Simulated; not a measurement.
# PtRb2Cl6, r2SCAN: a self-consistent calculation at fixed positions

Program: an electronic-structure code (development build), plane waves with its own PAW datasets. The cell is a known structure type with other elements put in, at an estimated volume. It was generated, and needn't be a real material.

## Input

Lengths are in Å, energies in eV and positions fractional. Keys for the starting density, mixing and convergence are left out.

```yaml
crystal:
  lattice:
    - [0.0, 5.06819, 5.06819]
    - [5.06819, 0.0, 5.06819]
    - [5.06819, 5.06819, 0.0]
  atoms:
    - { symbol: Pt, position: [0.0, 0.0, 0.0] }
    - { symbol: Rb, position: [0.25, 0.25, 0.25] }
    - { symbol: Rb, position: [0.75, 0.75, 0.75] }
    - { symbol: Cl, position: [0.77, 0.23, 0.23] }
    - { symbol: Cl, position: [0.23, 0.77, 0.23] }
    - { symbol: Cl, position: [0.23, 0.77, 0.77] }
    - { symbol: Cl, position: [0.77, 0.23, 0.77] }
    - { symbol: Cl, position: [0.23, 0.23, 0.77] }
    - { symbol: Cl, position: [0.77, 0.77, 0.23] }
kpoints:
  mp_grid: { grid: [3, 3, 3], shift: [0.0, 0.0, 0.0] }
magnetization:
  spin_polarized: false
scf:
  occupations: { method: fermi_dirac, width: 0.0127 }
  lower_state_search: "off"
hamiltonian:
  pseudopotentials: { kind: paw }
  xc: r2scan
basis:
  ecutwfc: 500
```

## Result

- Free energy: -25607.2899 eV per cell, -2845.2544 eV per atom (its zero depends on the PAW datasets)
- Energy extrapolated to zero smearing: -25607.2899 eV per cell
- Valence electrons: 78
- k-points at the start of the run: 4
- Spin: not polarised

Electrons near each atom are the smooth valence density's integral over a sphere (radii in Å: Pt 1.40, Rb 1.40, Cl 1.28). The spheres may overlap, only waves up to 11 Å⁻¹ are summed, and the values aren't ionic charges.

| Atom | Electrons |
|---|---|
| Pt 1 | 17.15 |
| Rb 2 | 7.44 |
| Rb 3 | 7.44 |
| Cl 4 | 6.24 |
| Cl 5 | 6.24 |
| Cl 6 | 6.24 |
| Cl 7 | 6.24 |
| Cl 8 | 6.24 |
| Cl 9 | 6.24 |

Long-wave Fourier components of the smooth valence density, as its integral over the cell times exp(-iG·r), in electrons:

| h k l | d, Å | Re | Im |
|---|---|---|---|
| 0 1 0 | 5.852 | 19.8 | 0.00 |
| 1 0 0 | 5.852 | 19.8 | 0.00 |
| 1 1 1 | 5.852 | 19.8 | 0.00 |
| 0 0 1 | 5.852 | 19.8 | 0.00 |
| 0 1 1 | 5.068 | 12.9 | 0.00 |
| 1 0 1 | 5.068 | 12.9 | 0.00 |
| 1 1 0 | 5.068 | 12.9 | 0.00 |
| 0 1 -1 | 3.584 | 14.1 | 0.00 |
| 1 0 -1 | 3.584 | 14.1 | 0.00 |
| 1 1 2 | 3.584 | 14.1 | 0.00 |
| 1 2 1 | 3.584 | 14.1 | 0.00 |
| 1 -1 0 | 3.584 | 14.1 | 0.00 |
| 2 1 1 | 3.584 | 14.1 | 0.00 |
| 0 2 1 | 3.056 | 10.0 | 0.00 |

This state isn't known to be the ground state.
